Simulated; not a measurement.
# Ag4I4, r2SCAN: a self-consistent calculation at fixed positions

Program: an electronic-structure code (development build), plane waves with its own PAW datasets. The cell is a crystal's, with a point defect. It was generated, and needn't be a real material.

## Input

Lengths are in Å, energies in eV and positions fractional. Keys for the starting density, mixing and convergence are left out.

```yaml
crystal:
  lattice:
    - [6.709729, 3.953391, -0.046061]
    - [-2.226818, 3.936489, -0.266112]
    - [2.421259, 3.546595, 7.104353]
  atoms:
    - { symbol: Ag, position: [0.170452, 0.482201, 0.993197] }
    - { symbol: I, position: [0.668677, 0.000452, 0.006999] }
    - { symbol: I, position: [0.080641, 0.753494, 0.498156] }
    - { symbol: I, position: [0.578538, 0.252302, 0.505129] }
    - { symbol: Ag, position: [0.351219, 0.691026, 0.633608] }
    - { symbol: Ag, position: [0.835878, 0.182105, 0.629588] }
    - { symbol: Ag, position: [0.276008, 0.94406, 0.119607] }
    - { symbol: I, position: [0.785988, 0.42878, 0.12246] }
kpoints:
  mp_grid: { grid: [3, 4, 3], shift: [0.0, 0.0, 0.0] }
magnetization:
  spin_polarized: false
scf:
  occupations: { method: fermi_dirac }
  lower_state_search: "off"
hamiltonian:
  pseudopotentials: { kind: paw }
  xc: r2scan
total_charge: -2
basis:
  ecutwfc: 500
```

## Result

- Free energy: -60505.2305 eV per cell, -7563.1538 eV per atom (its zero depends on the PAW datasets)
- Energy extrapolated to zero smearing: -60505.1976 eV per cell
- Valence electrons: 146
- k-points at the start of the run: 19
- Spin: not polarised

Electrons near each atom are the smooth valence density's integral over a sphere (radii in Å: Ag 1.40, I 1.40). The spheres may overlap, only waves up to 11 Å⁻¹ are summed, and the values aren't ionic charges.

| Atom | Electrons |
|---|---|
| Ag 1 | 18.18 |
| I 2 | 15.37 |
| I 3 | 15.24 |
| I 4 | 15.33 |
| Ag 5 | 18.16 |
| Ag 6 | 18.16 |
| Ag 7 | 18.12 |
| I 8 | 15.46 |

Long-wave Fourier components of the smooth valence density, as its integral over the cell times exp(-iG·r), in electrons:

| h k l | d, Å | Re | Im |
|---|---|---|---|
| 0 0 1 | 7.222 | 2.64 | 3.60 |
| 1 0 0 | 6.884 | -0.02 | -3.80 |
| 1 0 1 | 6.824 | 1.27 | -6.43 |
| 0 1 0 | 4.446 | 1.24 | -1.70 |
| 0 1 1 | 4.157 | -1.14 | -4.29 |
| 1 0 -1 | 4.114 | 3.14 | -3.64 |
| 1 0 2 | 4.076 | 2.28 | 0.35 |
| 1 1 1 | 3.923 | -56.7 | 3.56 |
| 2 0 1 | 3.893 | -50.7 | -4.25 |
| 1 -1 0 | 3.867 | -53.8 | 4.79 |
| 1 1 0 | 3.615 | 30.8 | 11.4 |
| 0 0 2 | 3.611 | 48.0 | -54.3 |
| 1 -1 1 | 3.555 | -31.8 | 10.3 |
| 0 1 -1 | 3.500 | -0.97 | 0.90 |

This state isn't known to be the ground state.
